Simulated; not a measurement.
# OsRh2, r2SCAN: a self-consistent calculation at fixed positions

Program: an electronic-structure code (development build), plane waves with its own PAW datasets. The cell is a known structure type with other elements put in, then strained and with its atoms displaced. It was generated, and needn't be a real material.

## Input

Lengths are in Å, energies in eV and positions fractional. Keys for the starting density, mixing and convergence are left out.

```yaml
crystal:
  lattice:
    - [0.035837, 3.07273, 0.012464]
    - [3.154865, 0.035837, 0.021695]
    - [1.567637, 1.538362, -4.078686]
  atoms:
    - { symbol: Os, position: [0.996948, 0.992297, 0.002501] }
    - { symbol: Rh, position: [0.3358, 0.369764, 0.257964] }
    - { symbol: Rh, position: [0.74078, 0.736934, 0.70076] }
kpoints:
  mp_grid: { grid: [6, 6, 5], shift: [0.5, 0.5, 0.5] }
magnetization:
  spin_polarized: false
scf:
  occupations: { method: gaussian, width: 0.2146 }
  lower_state_search: "off"
hamiltonian:
  pseudopotentials: { kind: paw }
  xc: r2scan
basis:
  ecutwfc: 500
```

## Result

- Free energy: -24224.9153 eV per cell, -8074.9718 eV per atom (its zero depends on the PAW datasets)
- Energy extrapolated to zero smearing: -24224.8799 eV per cell
- Valence electrons: 50
- k-points at the start of the run: 90
- Spin: not polarised

Electrons near each atom are the smooth valence density's integral over a sphere (radii in Å: Os 1.40, Rh 1.40). The spheres may overlap, only waves up to 11 Å⁻¹ are summed, and the values aren't ionic charges.

| Atom | Electrons |
|---|---|
| Os 1 | 15.67 |
| Rh 2 | 17.07 |
| Rh 3 | 17.07 |

Long-wave Fourier components of the smooth valence density, as its integral over the cell times exp(-iG·r), in electrons:

| h k l | d, Å | Re | Im |
|---|---|---|---|
| 0 0 1 | 4.095 | 7.00 | -0.79 |
| 0 1 0 | 2.957 | 0.82 | 3.27 |
| 0 1 1 | 2.930 | -8.16 | 3.86 |
| 1 0 0 | 2.884 | 2.79 | 1.62 |
| 1 0 1 | 2.869 | -9.53 | 2.07 |
| 1 1 1 | 2.226 | 17.1 | -4.92 |
| 1 -1 0 | 2.176 | 20.8 | 1.24 |
| 0 1 -1 | 2.078 | 17.7 | -5.82 |
| 0 1 2 | 2.051 | 14.9 | -0.66 |
| 1 0 -1 | 2.049 | 18.1 | -4.79 |
| 0 0 2 | 2.048 | -7.32 | -3.51 |
| 1 0 2 | 2.033 | 13.5 | 0.08 |
| 1 1 0 | 1.968 | -3.30 | 5.71 |
| 1 1 2 | 1.944 | 10.7 | -1.69 |

This state isn't known to be the ground state.
